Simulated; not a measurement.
# Mg4Bi4Pb, r2SCAN: a self-consistent calculation at fixed positions

Program: an electronic-structure code (development build), plane waves with its own PAW datasets. The cell is a crystal's, with a point defect. It was generated, and needn't be a real material.

## Input

Lengths are in Å, energies in eV and positions fractional. Keys for the starting density, mixing and convergence are left out.

```yaml
crystal:
  lattice:
    - [-3.141039, 6.246942, 3.09965]
    - [3.137471, -3.184998, 6.318786]
    - [3.108809, 3.117152, -0.019592]
  atoms:
    - { symbol: Mg, position: [0.984982, 0.00601, 0.018425] }
    - { symbol: Mg, position: [0.011154, 0.511831, 0.495918] }
    - { symbol: Mg, position: [0.515663, 0.750995, 0.739781] }
    - { symbol: Mg, position: [0.495889, 0.244547, 0.253544] }
    - { symbol: Bi, position: [0.2605, 0.366675, 0.871202] }
    - { symbol: Bi, position: [0.239407, 0.876321, 0.356523] }
    - { symbol: Bi, position: [0.758305, 0.114143, 0.630003] }
    - { symbol: Bi, position: [0.75161, 0.609929, 0.118572] }
    - { symbol: Pb, position: [0.122791, 0.140664, 0.443064] }
kpoints:
  mp_grid: { grid: [3, 3, 4], shift: [0.0, 0.0, 0.0] }
magnetization:
  spin_polarized: false
scf:
  occupations: { method: fermi_dirac }
  lower_state_search: "off"
hamiltonian:
  pseudopotentials: { kind: paw }
  xc: r2scan
basis:
  ecutwfc: 500
```

## Result

- Free energy: -69265.9365 eV per cell, -7696.2152 eV per atom (its zero depends on the PAW datasets)
- Energy extrapolated to zero smearing: -69265.8849 eV per cell
- Valence electrons: 114
- k-points at the start of the run: 19
- Spin: not polarised

Electrons near each atom are the smooth valence density's integral over a sphere (radii in Å: Mg 1.40, Bi 1.40, Pb 1.40). The spheres may overlap, only waves up to 11 Å⁻¹ are summed, and the values aren't ionic charges.

| Atom | Electrons |
|---|---|
| Mg 1 | 9.11 |
| Mg 2 | 8.74 |
| Mg 3 | 8.69 |
| Mg 4 | 8.83 |
| Bi 5 | 13.05 |
| Bi 6 | 13.23 |
| Bi 7 | 13.08 |
| Bi 8 | 12.92 |
| Pb 9 | 12.77 |

Long-wave Fourier components of the smooth valence density, as its integral over the cell times exp(-iG·r), in electrons:

| h k l | d, Å | Re | Im |
|---|---|---|---|
| 0 1 0 | 7.619 | 8.64 | -10.1 |
| 1 0 0 | 7.213 | 9.63 | -7.50 |
| 1 -1 0 | 5.771 | 13.9 | 0.70 |
| 1 1 0 | 4.829 | -1.04 | -8.84 |
| 0 0 1 | 4.214 | -8.64 | -4.75 |
| 1 0 1 | 4.207 | -11.6 | 3.26 |
| 0 2 0 | 3.809 | 0.47 | -10.9 |
| 1 -1 1 | 3.780 | -11.2 | -3.44 |
| 0 1 1 | 3.756 | -7.82 | 2.46 |
| 1 -2 0 | 3.645 | -2.54 | 13.1 |
| 0 1 -1 | 3.622 | -10.5 | 7.59 |
| 2 0 0 | 3.606 | -7.51 | -8.45 |
| 1 1 1 | 3.592 | -9.74 | 4.35 |
| 2 -1 0 | 3.508 | 2.48 | -4.62 |

This state isn't known to be the ground state.
